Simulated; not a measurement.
# Br2K2F8, r2SCAN: a self-consistent calculation at fixed positions

Program: an electronic-structure code (development build), plane waves with its own PAW datasets. The cell is a known structure type with other elements put in, then strained and with its atoms displaced. It was generated, and needn't be a real material.

## Input

Lengths are in Å, energies in eV and positions fractional. Keys for the starting density, mixing and convergence are left out.

```yaml
crystal:
  lattice:
    - [-0.027587, 6.247036, 0.039993]
    - [6.129534, -0.027587, -0.10288]
    - [3.144607, 3.073326, -5.561441]
  atoms:
    - { symbol: Br, position: [0.450522, 0.947, 0.039715] }
    - { symbol: Br, position: [0.020584, 0.478772, 0.9893] }
    - { symbol: K, position: [0.246863, 0.245289, 0.532248] }
    - { symbol: K, position: [0.721427, 0.717352, 0.515649] }
    - { symbol: F, position: [0.770175, 0.24951, 0.760496] }
    - { symbol: F, position: [0.312154, 0.452999, 0.788334] }
    - { symbol: F, position: [0.45969, 0.929104, 0.792408] }
    - { symbol: F, position: [0.941685, 0.779282, 0.776519] }
    - { symbol: F, position: [0.789807, 0.551618, 0.211736] }
    - { symbol: F, position: [0.202822, 0.682954, 0.279645] }
    - { symbol: F, position: [0.035849, 0.26085, 0.205251] }
    - { symbol: F, position: [0.541896, 0.052536, 0.214225] }
kpoints:
  mp_grid: { grid: [4, 4, 3], shift: [0.0, 0.0, 0.0] }
magnetization:
  spin_polarized: false
scf:
  occupations: { method: fermi_dirac, width: 0.0512 }
  lower_state_search: "off"
hamiltonian:
  pseudopotentials: { kind: paw }
  xc: r2scan
basis:
  ecutwfc: 500
```

## Result

- Free energy: -15143.4216 eV per cell, -1261.9518 eV per atom (its zero depends on the PAW datasets)
- Energy extrapolated to zero smearing: -15143.4216 eV per cell
- Valence electrons: 88
- k-points at the start of the run: 26
- Spin: not polarised

Electrons near each atom are the smooth valence density's integral over a sphere (radii in Å: Br 1.40, K 1.40, F 0.96). The spheres may overlap, only waves up to 11 Å⁻¹ are summed, and the values aren't ionic charges.

| Atom | Electrons |
|---|---|
| Br 1 | 6.97 |
| Br 2 | 8.02 |
| K 3 | 7.82 |
| K 4 | 7.84 |
| F 5 | 6.66 |
| F 6 | 6.77 |
| F 7 | 6.76 |
| F 8 | 6.71 |
| F 9 | 6.73 |
| F 10 | 6.76 |
| F 11 | 6.95 |
| F 12 | 6.71 |

Long-wave Fourier components of the smooth valence density, as its integral over the cell times exp(-iG·r), in electrons:

| h k l | d, Å | Re | Im |
|---|---|---|---|
| 0 0 1 | 5.527 | 4.10 | 1.82 |
| 1 0 0 | 5.468 | 0.79 | -0.50 |
| 0 1 1 | 5.437 | 1.50 | 1.29 |
| 1 0 1 | 5.409 | -0.03 | -3.95 |
| 0 1 0 | 5.284 | -3.73 | 1.10 |
| 1 -1 0 | 4.393 | -11.4 | 2.55 |
| 1 1 1 | 4.355 | -10.5 | 4.24 |
| 1 -1 -1 | 3.496 | -16.8 | -5.96 |
| 1 1 2 | 3.446 | -21.9 | 0.31 |
| 1 1 0 | 3.396 | -20.8 | -0.44 |
| 1 -1 1 | 3.385 | -18.6 | 9.15 |
| 0 1 2 | 3.206 | -6.50 | -1.33 |
| 1 0 -1 | 3.192 | 0.88 | 3.51 |
| 1 0 2 | 3.156 | 2.77 | -3.28 |

This state isn't known to be the ground state.
